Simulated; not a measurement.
# Pr2P2Pt2, PBE +U: a self-consistent calculation at fixed positions

Program: an electronic-structure code (development build), plane waves with its own PAW datasets. The cell is a known structure type with other elements put in, at an estimated volume. It was generated, and needn't be a real material.

## Input

Lengths are in Å, energies in eV and positions fractional. Keys for the starting density, mixing and convergence are left out.

```yaml
crystal:
  lattice:
    - [0.0, 6.38411936, 6.38411936]
    - [3.19205968, 0.0, 3.19205968]
    - [3.19205968, 3.19205968, 0.0]
  atoms:
    - { symbol: Pr, position: [0.25, 0.5, 0.5], spin: 2.0 }
    - { symbol: Pr, position: [0.75, 0.5, 0.5], spin: -2.0 }
    - { symbol: P, position: [0.0, 0.0, 0.0] }
    - { symbol: P, position: [0.5, 0.0, 0.0] }
    - { symbol: Pt, position: [0.125, 0.25, 0.25] }
    - { symbol: Pt, position: [0.625, 0.25, 0.25] }
kpoints:
  mp_grid: { grid: [3, 5, 5], shift: [0.5, 0.5, 0.5] }
magnetization:
  spin_polarized: true
scf:
  occupations: { method: cold, width: 0.0583 }
hamiltonian:
  pseudopotentials: { kind: paw }
  xc: pbe
  hubbard:
    projectors: all-electron-ortho-atomic
    sites: [{ species: Pr, l: f, u_eff: 3.09 }]
basis:
  ecutwfc: 420
```

## Result

- Free energy: -40431.0888 eV per cell, -6738.5148 eV per atom (its zero depends on the PAW datasets)
- Energy extrapolated to zero smearing: -40431.0888 eV per cell
- Valence electrons: 72
- k-points at the start of the run: 24
- Spin: collinear
- Total spin moment of the cell: about 0.0 μB

Electrons near each atom are the smooth valence density's integral over a sphere (radii in Å: Pr 1.40, P 1.39, Pt 1.40). The spheres may overlap, only waves up to 11 Å⁻¹ are summed, and the values aren't ionic charges. The spin moments are the program's own, from other spheres that don't overlap.

| Atom | Electrons | Spin moment, μB |
|---|---|---|
| Pr 1 | 10.61 | 1.94 |
| Pr 2 | 10.61 | -1.94 |
| P 3 | 4.38 | 0.00 |
| P 4 | 4.38 | 0.00 |
| Pt 5 | 17.17 | -0.01 |
| Pt 6 | 17.17 | 0.01 |

Long-wave Fourier components of the smooth valence density, as the integral over the cell of the density times exp(-iG·r), in electrons:

| h k l | d, Å | Re | Im |
|---|---|---|---|
| 0 0 1 | 3.686 | -9.34 | -25.7 |
| 0 1 0 | 3.686 | -9.34 | -25.7 |
| 2 0 0 | 3.686 | -9.33 | -25.7 |
| 2 1 1 | 3.686 | -9.36 | 25.7 |
| 0 1 1 | 3.192 | -6.76 | -0.01 |
| 2 0 1 | 3.192 | -6.76 | -0.01 |
| 2 1 0 | 3.192 | -6.76 | -0.01 |
| 0 1 -1 | 2.257 | 23.4 | 0.00 |
| 2 0 -1 | 2.257 | 23.4 | 0.00 |
| 2 1 2 | 2.257 | 23.4 | -0.01 |
| 2 2 1 | 2.257 | 23.4 | -0.01 |
| 2 -1 0 | 2.257 | 23.4 | 0.00 |
| 4 1 1 | 2.257 | 23.4 | -0.02 |
| 0 1 2 | 1.925 | -3.82 | 11.7 |

This state isn't known to be the ground state. An open f shell has many self-consistent states, and a run often ends in a higher one.
